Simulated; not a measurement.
# SClNd3, PBE: a self-consistent calculation at fixed positions

Program: an electronic-structure code (development build), plane waves with its own PAW datasets. The cell is a known structure type with other elements put in, at an estimated volume. It was generated, and needn't be a real material.

## Input

Lengths are in Å, energies in eV and positions fractional. Keys for the starting density, mixing and convergence are left out.

```yaml
crystal:
  lattice:
    - [4.98781085, 0.0, 0.0]
    - [0.0, 4.98781085, 0.0]
    - [0.0, 0.0, 4.98781085]
  atoms:
    - { symbol: S, position: [0.0, 0.0, 0.0] }
    - { symbol: Cl, position: [0.5, 0.5, 0.5] }
    - { symbol: Nd, position: [0.5, 0.0, 0.0], spin: 3.0 }
    - { symbol: Nd, position: [0.0, 0.5, 0.0], spin: 3.0 }
    - { symbol: Nd, position: [0.0, 0.0, 0.5], spin: 3.0 }
kpoints:
  mp_grid: { grid: [4, 4, 4], shift: [0.0, 0.0, 0.0] }
magnetization:
  spin_polarized: true
scf:
  occupations: { method: fermi_dirac }
hamiltonian:
  pseudopotentials: { kind: paw }
  xc: pbe
basis:
  ecutwfc: 420
```

## Result

- Free energy: -23977.5091 eV per cell, -4795.5018 eV per atom (its zero depends on the PAW datasets)
- Energy extrapolated to zero smearing: -23977.3037 eV per cell
- Valence electrons: 55
- k-points at the start of the run: 36 (the crystal's symmetry wasn't imposed)
- Spin: collinear
- Total spin moment of the cell: about 12.4 μB

Electrons near each atom are the smooth valence density's integral over a sphere (radii in Å: S 1.32, Cl 1.28, Nd 1.40). The spheres may overlap, only waves up to 11 Å⁻¹ are summed, and the values aren't ionic charges. The spin moments are the program's own, from other spheres that don't overlap.

| Atom | Electrons | Spin moment, μB |
|---|---|---|
| S 1 | 6.16 | -0.03 |
| Cl 2 | 6.12 | 0.11 |
| Nd 3 | 11.87 | 3.30 |
| Nd 4 | 11.87 | 3.30 |
| Nd 5 | 11.87 | 3.30 |

Long-wave Fourier components of the smooth valence density, as its integral over the cell times exp(-iG·r), in electrons:

| h k l | d, Å | Re | Im |
|---|---|---|---|
| 0 0 1 | 4.988 | 9.54 | 0.00 |
| 0 1 0 | 4.988 | 9.54 | 0.00 |
| 1 0 0 | 4.988 | 9.54 | 0.00 |
| 0 1 1 | 3.527 | -0.17 | 0.00 |
| 0 1 -1 | 3.527 | -0.17 | 0.00 |
| 1 0 1 | 3.527 | -0.17 | 0.00 |
| 1 0 -1 | 3.527 | -0.17 | 0.00 |
| 1 1 0 | 3.527 | -0.17 | 0.00 |
| 1 -1 0 | 3.527 | -0.17 | 0.00 |
| 1 1 1 | 2.880 | -19.7 | 0.00 |
| 1 1 -1 | 2.880 | -19.7 | 0.00 |
| 1 -1 1 | 2.880 | -19.7 | 0.00 |
| 1 -1 -1 | 2.880 | -19.7 | 0.00 |
| 0 0 2 | 2.494 | 19.5 | 0.00 |

This state isn't known to be the ground state. An open f shell has many self-consistent states, and a run often ends in a higher one.
